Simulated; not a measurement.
# Au2As2O7, r2SCAN: a self-consistent calculation at fixed positions

Program: an electronic-structure code (development build), plane waves with its own PAW datasets. The cell is a known structure type with other elements put in, then strained and with its atoms displaced. It was generated, and needn't be a real material.

## Input

Lengths are in Å, energies in eV and positions fractional. Keys for the starting density, mixing and convergence are left out.

```yaml
crystal:
  lattice:
    - [3.453629, 4.408611, -0.014877]
    - [3.319653, -4.305651, 0.214319]
    - [0.829066, 0.135177, -4.745413]
  atoms:
    - { symbol: Au, position: [0.292151, 0.69481, 0.517677] }
    - { symbol: Au, position: [0.706402, 0.298527, 0.495603] }
    - { symbol: As, position: [0.21804, 0.221477, 0.084024] }
    - { symbol: As, position: [0.771602, 0.752892, 0.89822] }
    - { symbol: O, position: [0.982278, 0.017799, 0.018159] }
    - { symbol: O, position: [0.37926, 0.352667, 0.804232] }
    - { symbol: O, position: [0.610527, 0.608449, 0.188044] }
    - { symbol: O, position: [0.405392, 0.072493, 0.279728] }
    - { symbol: O, position: [0.941861, 0.610989, 0.719008] }
    - { symbol: O, position: [0.58562, 0.931899, 0.705611] }
    - { symbol: O, position: [0.070481, 0.382138, 0.321996] }
kpoints:
  mp_grid: { grid: [4, 4, 4], shift: [0.5, 0.5, 0.0] }
magnetization:
  spin_polarized: false
scf:
  occupations: { method: gaussian, width: 0.1166 }
  lower_state_search: "off"
hamiltonian:
  pseudopotentials: { kind: paw }
  xc: r2scan
basis:
  ecutwfc: 500
```

## Result

- Free energy: -40022.2094 eV per cell, -3638.3827 eV per atom (its zero depends on the PAW datasets)
- Energy extrapolated to zero smearing: -40022.1981 eV per cell
- Valence electrons: 110
- k-points at the start of the run: 32
- Spin: not polarised

Electrons near each atom are the smooth valence density's integral over a sphere (radii in Å: Au 1.40, As 1.40, O 0.95). The spheres may overlap, only waves up to 11 Å⁻¹ are summed, and the values aren't ionic charges.

| Atom | Electrons |
|---|---|
| Au 1 | 17.87 |
| Au 2 | 17.86 |
| As 3 | 17.35 |
| As 4 | 16.71 |
| O 5 | 6.05 |
| O 6 | 5.95 |
| O 7 | 5.84 |
| O 8 | 5.68 |
| O 9 | 5.98 |
| O 10 | 5.64 |
| O 11 | 5.81 |

Long-wave Fourier components of the smooth valence density, as its integral over the cell times exp(-iG·r), in electrons:

| h k l | d, Å | Re | Im |
|---|---|---|---|
| 1 0 0 | 5.369 | -6.36 | -0.23 |
| 0 1 0 | 5.256 | -8.14 | -1.94 |
| 0 0 1 | 4.763 | -6.98 | 2.15 |
| 1 -1 0 | 4.351 | 4.41 | -0.49 |
| 1 0 1 | 3.854 | -1.05 | -0.03 |
| 0 1 1 | 3.678 | -4.16 | -1.90 |
| 0 1 -1 | 3.398 | 29.1 | 1.27 |
| 1 1 0 | 3.353 | -7.83 | -1.57 |
| 1 0 -1 | 3.329 | 22.7 | 0.84 |
| 1 -1 1 | 3.300 | 49.0 | -3.05 |
| 1 -1 -1 | 3.131 | 45.7 | -0.42 |
| 1 1 1 | 2.946 | -43.7 | -4.58 |
| 2 0 0 | 2.684 | -21.3 | -0.49 |
| 2 -1 0 | 2.684 | 17.3 | 1.44 |

This state isn't known to be the ground state.
